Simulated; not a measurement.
# Hg4Br4Se4Cu4, a composed functional: a self-consistent calculation at fixed positions

Program: an electronic-structure code (development build), plane waves with its own PAW datasets. The cell is a known structure type with other elements put in, then strained and with its atoms displaced. It was generated, and needn't be a real material.

## Input

Lengths are in Å, energies in eV and positions fractional. Keys for the starting density, mixing and convergence are left out.

```yaml
crystal:
  lattice:
    - [10.217733, 0.03654, 0.032034]
    - [0.033528, 9.241879, -0.051317]
    - [0.013244, -0.023122, 4.206905]
  atoms:
    - { symbol: Hg, position: [0.250602, 0.22571, 0.505447] }
    - { symbol: Hg, position: [0.744865, 0.770868, 0.531482] }
    - { symbol: Br, position: [0.268914, 0.98528, 0.015168] }
    - { symbol: Br, position: [0.751809, 0.015923, 0.00615] }
    - { symbol: Hg, position: [0.500295, 0.491746, 0.459592] }
    - { symbol: Hg, position: [0.009129, 0.491851, 0.521327] }
    - { symbol: Se, position: [0.480497, 0.252592, 0.519714] }
    - { symbol: Se, position: [0.524261, 0.764111, 0.497772] }
    - { symbol: Se, position: [0.974009, 0.751043, 0.515456] }
    - { symbol: Se, position: [0.019692, 0.238078, 0.509176] }
    - { symbol: Br, position: [0.253995, 0.542325, 0.0053] }
    - { symbol: Br, position: [0.760975, 0.466322, 0.978938] }
    - { symbol: Cu, position: [0.567798, 0.218899, 0.982903] }
    - { symbol: Cu, position: [0.424224, 0.792241, 0.987223] }
    - { symbol: Cu, position: [0.065961, 0.793696, 0.971932] }
    - { symbol: Cu, position: [0.917588, 0.214794, 0.998831] }
kpoints:
  mp_grid: { grid: [2, 2, 4], shift: [0.5, 0.0, 0.0] }
magnetization:
  spin_polarized: false
scf:
  occupations: { method: gaussian, width: 0.0149 }
  lower_state_search: "off"
hamiltonian:
  pseudopotentials: { kind: paw }
  xc: { exchange: { rpbe: 0.77, b88: 0.23 }, correlation: pbesol }
basis:
  ecutwfc: 420
```

## Result

- Free energy: -115069.5828 eV per cell, -7191.8489 eV per atom (its zero depends on the PAW datasets)
- Energy extrapolated to zero smearing: -115069.5828 eV per cell
- Valence electrons: 248
- k-points at the start of the run: 8
- Spin: not polarised

Electrons near each atom are the smooth valence density's integral over a sphere (radii in Å: Hg 1.40, Br 1.40, Se 1.40, Cu 1.40). The spheres may overlap, only waves up to 11 Å⁻¹ are summed, and the values aren't ionic charges.

| Atom | Electrons |
|---|---|
| Hg 1 | 18.77 |
| Hg 2 | 18.84 |
| Br 3 | 6.13 |
| Br 4 | 6.12 |
| Hg 5 | 18.75 |
| Hg 6 | 18.71 |
| Se 7 | 15.62 |
| Se 8 | 15.41 |
| Se 9 | 15.45 |
| Se 10 | 15.40 |
| Br 11 | 6.05 |
| Br 12 | 6.06 |
| Cu 13 | 18.55 |
| Cu 14 | 18.58 |
| Cu 15 | 18.49 |
| Cu 16 | 18.50 |

Long-wave Fourier components of the smooth valence density, as its integral over the cell times exp(-iG·r), in electrons:

| h k l | d, Å | Re | Im |
|---|---|---|---|
| 1 0 0 | 10.217 | -1.43 | 0.90 |
| 0 1 0 | 9.241 | -12.3 | -2.11 |
| 1 1 0 | 6.879 | -9.48 | 0.56 |
| 1 -1 0 | 6.829 | 8.84 | -0.61 |
| 2 0 0 | 5.109 | 73.6 | 2.85 |
| 0 2 0 | 4.621 | -93.0 | 6.75 |
| 2 1 0 | 4.485 | -23.5 | 1.18 |
| 2 -1 0 | 4.457 | -25.6 | 3.67 |
| 1 2 0 | 4.222 | 2.68 | -7.60 |
| 0 0 1 | 4.207 | -29.1 | 11.1 |
| 1 -2 0 | 4.199 | -0.95 | 1.31 |
| 1 0 1 | 3.899 | -2.52 | 7.31 |
| 1 0 -1 | 3.881 | 1.74 | -5.12 |
| 0 1 -1 | 3.845 | 41.2 | -1.52 |

This state isn't known to be the ground state.
